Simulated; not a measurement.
# Eu2As2Ag2, PBE: a self-consistent calculation at fixed positions

Program: an electronic-structure code (development build), plane waves with its own PAW datasets. The cell is a slab in vacuum. It was generated, and needn't be a real material.

## Input

Lengths are in Å, energies in eV and positions fractional. Keys for the starting density, mixing and convergence are left out.

```yaml
crystal:
  lattice:
    - [4.521212, 0.0, 0.0]
    - [2.060203, 8.829148, 0.0]
    - [0.0, 0.0, 14.153508]
  atoms:
    - { symbol: Eu, position: [0.119281, 0.036563, 0.063202] }
    - { symbol: Eu, position: [0.33763, 0.63565, 0.191839] }
    - { symbol: As, position: [0.424734, 0.310465, 0.07488] }
    - { symbol: As, position: [0.758317, 0.77564, 0.04232] }
    - { symbol: Ag, position: [0.665358, 0.8959, 0.200816] }
    - { symbol: Ag, position: [0.956706, 0.369312, 0.180391] }
kpoints:
  mp_grid: { grid: [4, 2, 1], shift: [0.0, 0.0, 0.0] }
magnetization:
  spin_polarized: true
scf:
  occupations: { method: fermi_dirac }
hamiltonian:
  pseudopotentials: { kind: paw }
  xc: pbe
basis:
  ecutwfc: 420
```

## Result

- Free energy: -42425.9557 eV per cell, -7070.9926 eV per atom (its zero depends on the PAW datasets)
- Energy extrapolated to zero smearing: -42425.8449 eV per cell
- Valence electrons: 102
- k-points at the start of the run: 6
- Spin: collinear
- Total spin moment of the cell: about 14.0 μB

Electrons near each atom are the smooth valence density's integral over a sphere (radii in Å: Eu 1.40, As 1.40, Ag 1.40). The spheres may overlap, only waves up to 11 Å⁻¹ are summed, and the values aren't ionic charges. The spin moments are the program's own, from other spheres that don't overlap.

| Atom | Electrons | Spin moment, μB |
|---|---|---|
| Eu 1 | 14.72 | 6.76 |
| Eu 2 | 14.73 | 6.80 |
| As 3 | 13.86 | -0.06 |
| As 4 | 13.90 | -0.05 |
| Ag 5 | 18.06 | 0.01 |
| Ag 6 | 17.99 | 0.00 |

Long-wave Fourier components of the smooth valence density, as its integral over the cell times exp(-iG·r), in electrons:

| h k l | d, Å | Re | Im |
|---|---|---|---|
| 0 0 1 | 14.153 | 62.0 | -66.8 |
| 0 1 0 | 8.829 | 3.86 | 6.73 |
| 0 1 1 | 7.491 | 11.9 | 3.32 |
| 0 1 -1 | 7.491 | 1.10 | -2.24 |
| 0 0 2 | 7.077 | -5.96 | -62.6 |
| 0 1 2 | 5.522 | 9.56 | -5.88 |
| 0 1 -2 | 5.522 | 13.6 | -6.64 |
| 0 0 3 | 4.718 | -24.2 | -14.2 |
| 0 2 0 | 4.415 | -8.21 | 25.0 |
| 1 0 0 | 4.403 | -0.77 | 5.05 |
| 1 1 0 | 4.355 | -15.4 | -1.26 |
| 0 2 1 | 4.214 | 10.6 | 14.3 |
| 0 2 -1 | 4.214 | -27.7 | 11.1 |
| 1 0 1 | 4.204 | 4.65 | 2.34 |

This state isn't known to be the ground state.
